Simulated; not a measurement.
# Lu2Co4In2Pd4Sm2, a composed functional: a self-consistent calculation at fixed positions

Program: an electronic-structure code (development build), plane waves with its own PAW datasets. The cell is a stack of two films. It was generated, and needn't be a real material.

## Input

Lengths are in Å, energies in eV and positions fractional. Keys for the starting density, mixing and convergence are left out.

```yaml
crystal:
  lattice:
    - [4.917266, 0.045386, -0.029501]
    - [2.419328, -4.113805, 0.026981]
    - [-0.073665, -0.120326, 12.65892]
  atoms:
    - { symbol: Lu, position: [0.136676, 0.193099, 0.195803] }
    - { symbol: Lu, position: [0.476466, 0.516348, 0.280468] }
    - { symbol: Co, position: [0.639148, 0.702314, 0.065208] }
    - { symbol: Co, position: [0.630549, 0.20187, 0.064741] }
    - { symbol: Co, position: [0.790856, 0.867704, 0.243638] }
    - { symbol: Co, position: [0.130949, 0.690632, 0.067284] }
    - { symbol: In, position: [0.117137, 0.19307, 0.395713] }
    - { symbol: In, position: [0.800216, 0.862283, 0.702116] }
    - { symbol: Pd, position: [0.823235, 0.845208, 0.469255] }
    - { symbol: Pd, position: [0.466077, 0.523135, 0.772363] }
    - { symbol: Pd, position: [0.143722, 0.189487, 0.621593] }
    - { symbol: Pd, position: [0.793717, 0.854485, 0.928784] }
    - { symbol: Sm, position: [0.47715, 0.52236, 0.543611] }
    - { symbol: Sm, position: [0.138372, 0.193773, 0.850002] }
kpoints:
  mp_grid: { grid: [4, 4, 2], shift: [0.5, 0.5, 0.5] }
magnetization:
  spin_polarized: false
scf:
  occupations: { method: fermi_dirac }
  lower_state_search: "off"
hamiltonian:
  pseudopotentials: { kind: paw }
  xc: { exchange: { rpbe: 0.11, slater: 0.89 }, correlation: lda }
basis:
  ecutwfc: 420
```

## Result

- Free energy: -103925.0472 eV per cell, -7423.2177 eV per atom (its zero depends on the PAW datasets)
- Energy extrapolated to zero smearing: -103924.0237 eV per cell
- Valence electrons: 248
- k-points at the start of the run: 16
- Spin: not polarised

Electrons near each atom are the smooth valence density's integral over a sphere (radii in Å: Lu 1.40, Co 1.39, In 1.40, Pd 1.40, Sm 1.40). The spheres may overlap, only waves up to 11 Å⁻¹ are summed, and the values aren't ionic charges.

| Atom | Electrons |
|---|---|
| Lu 1 | 23.19 |
| Lu 2 | 23.06 |
| Co 3 | 17.07 |
| Co 4 | 16.93 |
| Co 5 | 16.65 |
| Co 6 | 16.92 |
| In 7 | 11.77 |
| In 8 | 11.56 |
| Pd 9 | 17.24 |
| Pd 10 | 17.24 |
| Pd 11 | 17.29 |
| Pd 12 | 17.72 |
| Sm 13 | 13.82 |
| Sm 14 | 13.75 |

Long-wave Fourier components of the smooth valence density, as its integral over the cell times exp(-iG·r), in electrons:

| h k l | d, Å | Re | Im |
|---|---|---|---|
| 0 0 1 | 12.656 | 19.0 | -29.0 |
| 0 0 2 | 6.328 | -10.9 | -24.6 |
| 1 0 0 | 4.261 | -1.03 | 11.5 |
| 0 0 3 | 4.219 | -6.32 | 1.63 |
| 1 1 0 | 4.192 | -3.11 | 10.7 |
| 0 1 0 | 4.135 | 1.77 | 8.50 |
| 1 0 -1 | 4.063 | -5.91 | 11.4 |
| 1 0 1 | 4.014 | 0.02 | 13.5 |
| 1 1 1 | 3.979 | -3.88 | 10.3 |
| 1 1 -1 | 3.979 | -7.01 | 14.6 |
| 0 1 1 | 3.954 | 4.81 | 12.7 |
| 0 1 -1 | 3.909 | 3.43 | 10.2 |
| 1 0 -2 | 3.568 | 13.8 | 21.1 |
| 1 0 2 | 3.502 | 0.81 | 22.0 |

This state isn't known to be the ground state.
